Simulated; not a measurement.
# Ba2CuBrO, HSE06: a self-consistent calculation at fixed positions

Program: an electronic-structure code (development build), plane waves with its own PAW datasets. The cell is a crystal's, with a point defect. It was generated, and needn't be a real material.

## Input

Lengths are in Å, energies in eV and positions fractional. Keys for the starting density, mixing and convergence are left out.

```yaml
crystal:
  lattice:
    - [4.312302, -0.058977, -0.119914]
    - [-2.207226, 3.927933, 0.074522]
    - [-2.44784, 1.367492, 9.57936]
  atoms:
    - { symbol: Ba, position: [0.749202, 0.255895, 0.23933], spin: 0.0 }
    - { symbol: Ba, position: [0.255203, 0.759264, 0.755236], spin: 0.0 }
    - { symbol: Cu, position: [0.505541, 0.498321, 0.505256], spin: 1.0 }
    - { symbol: Br, position: [0.003337, 0.007004, 0.999086], spin: 0.0 }
    - { symbol: O, position: [0.5674, 0.447344, 0.676995], spin: 0.0 }
kpoints:
  mp_grid: { grid: [3, 3, 1], shift: [0, 0, 0] }
magnetization:
  spin_polarized: true
scf:
  occupations: { method: fermi_dirac }
hamiltonian:
  pseudopotentials: { kind: paw }
  xc: hse06
basis:
  ecutwfc: 420
```

## Result

The hybrid ran on the mesh above. Its free energy and density were then corrected to a 5×5×2 mesh, by adding the change that a PBE run showed between the two meshes.

- Free energy: -21889.5809 eV per cell, -4377.9162 eV per atom (its zero depends on the PAW datasets)
- Valence electrons: 52
- k-points at the start of the run: 5
- Spin: collinear, with every site's spin moment under 0.01 μB

Electrons near each atom are the smooth valence density's integral over a sphere (radii in Å: Ba 1.40, Cu 1.40, Br 1.40, O 0.95). The spheres may overlap, only waves up to 11 Å⁻¹ are summed, and the values aren't ionic charges.

| Atom | Electrons |
|---|---|
| Ba 1 | 7.32 |
| Ba 2 | 7.36 |
| Cu 3 | 19.26 |
| Br 4 | 6.15 |
| O 5 | 5.80 |

Long-wave Fourier components of the smooth valence density, as its integral over the cell times exp(-iG·r), in electrons:

| h k l | d, Å | Re | Im |
|---|---|---|---|
| 0 0 1 | 9.503 | -13.9 | 5.94 |
| 0 0 2 | 4.752 | 6.21 | -5.61 |
| 0 1 0 | 3.858 | -16.9 | -1.93 |
| 1 -1 -1 | 3.805 | -17.3 | -1.42 |
| 0 1 1 | 3.766 | 14.2 | -3.80 |
| 1 0 0 | 3.675 | -16.9 | 2.48 |
| 1 0 -1 | 3.647 | 14.4 | 3.33 |
| 1 -1 0 | 3.635 | 14.2 | -4.38 |
| 1 -1 -2 | 3.438 | 28.1 | 5.13 |
| 0 1 -1 | 3.410 | 28.0 | 4.69 |
| 1 0 1 | 3.243 | 26.3 | -5.71 |
| 0 1 2 | 3.228 | -11.0 | 5.07 |
| 1 0 -2 | 3.188 | -11.2 | -4.97 |
| 0 0 3 | 3.168 | -8.07 | 0.33 |

This state isn't known to be the ground state.
